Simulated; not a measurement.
# Sc3CoC4, r2SCAN +U: a self-consistent calculation at fixed positions

Program: an electronic-structure code (development build), plane waves with its own PAW datasets. The cell is strained, with displaced atoms. It was generated, and needn't be a real material.

## Input

Lengths are in Å, energies in eV and positions fractional. Keys for the starting density, mixing and convergence are left out.

```yaml
crystal:
  lattice:
    - [-0.016283, 4.288955, 0.000697]
    - [3.318124, -0.012605, -0.066786]
    - [1.769193, 2.13722, -5.929381]
  atoms:
    - { symbol: Sc, position: [0.000168, 0.526072, 0.989948] }
    - { symbol: Sc, position: [0.698583, 0.678199, 0.604828] }
    - { symbol: Sc, position: [0.300111, 0.308289, 0.374844] }
    - { symbol: Co, position: [0.498559, 0.017907, 0.976719] }
    - { symbol: C, position: [0.027318, 0.89729, 0.255399] }
    - { symbol: C, position: [0.714801, 0.887902, 0.238558] }
    - { symbol: C, position: [0.971193, 0.153038, 0.726905] }
    - { symbol: C, position: [0.30673, 0.114004, 0.751897] }
kpoints:
  mp_grid: { grid: [5, 6, 3], shift: [0.5, 0.0, 0.5] }
magnetization:
  spin_polarized: false
scf:
  occupations: { method: fermi_dirac }
  lower_state_search: "off"
hamiltonian:
  pseudopotentials: { kind: paw }
  xc: r2scan
  hubbard:
    projectors: all-electron-ortho-atomic
    sites: [{ species: Co, l: d, u_eff: 6.52 }]
basis:
  ecutwfc: 500
```

## Result

- Free energy: -12558.9205 eV per cell, -1569.8651 eV per atom (its zero depends on the PAW datasets)
- Energy extrapolated to zero smearing: -12558.8689 eV per cell
- Valence electrons: 66
- k-points at the start of the run: 46
- Spin: not polarised

Electrons near each atom are the smooth valence density's integral over a sphere (radii in Å: Sc 1.40, Co 1.39, C 1.06). The spheres may overlap, only waves up to 11 Å⁻¹ are summed, and the values aren't ionic charges.

| Atom | Electrons |
|---|---|
| Sc 1 | 10.09 |
| Sc 2 | 10.13 |
| Sc 3 | 9.99 |
| Co 4 | 17.50 |
| C 5 | 4.34 |
| C 6 | 4.31 |
| C 7 | 4.16 |
| C 8 | 4.23 |

Eigenvalues of the Hubbard occupation matrices (for one spin):

- Co 4 3d: 0.35 0.85 0.87 0.91 0.96

Long-wave Fourier components of the smooth valence density, as its integral over the cell times exp(-iG·r), in electrons:

| h k l | d, Å | Re | Im |
|---|---|---|---|
| 0 0 1 | 5.893 | 10.5 | 1.97 |
| 1 0 0 | 4.030 | -7.27 | -0.01 |
| 1 0 1 | 4.030 | -8.50 | -2.47 |
| 0 1 1 | 3.226 | 9.12 | 0.39 |
| 0 1 0 | 3.159 | 8.35 | -1.16 |
| 0 0 2 | 2.946 | 10.7 | 3.84 |
| 1 0 -1 | 2.897 | 0.43 | 1.08 |
| 1 0 2 | 2.897 | 2.74 | -2.01 |
| 1 -1 0 | 2.633 | -2.03 | -2.52 |
| 1 1 1 | 2.614 | -1.95 | 1.00 |
| 0 1 2 | 2.586 | 9.04 | 3.94 |
| 0 1 -1 | 2.485 | 10.0 | -1.14 |
| 1 -1 -1 | 2.433 | -25.2 | 1.27 |
| 1 1 2 | 2.418 | -23.9 | -3.12 |

This state isn't known to be the ground state.
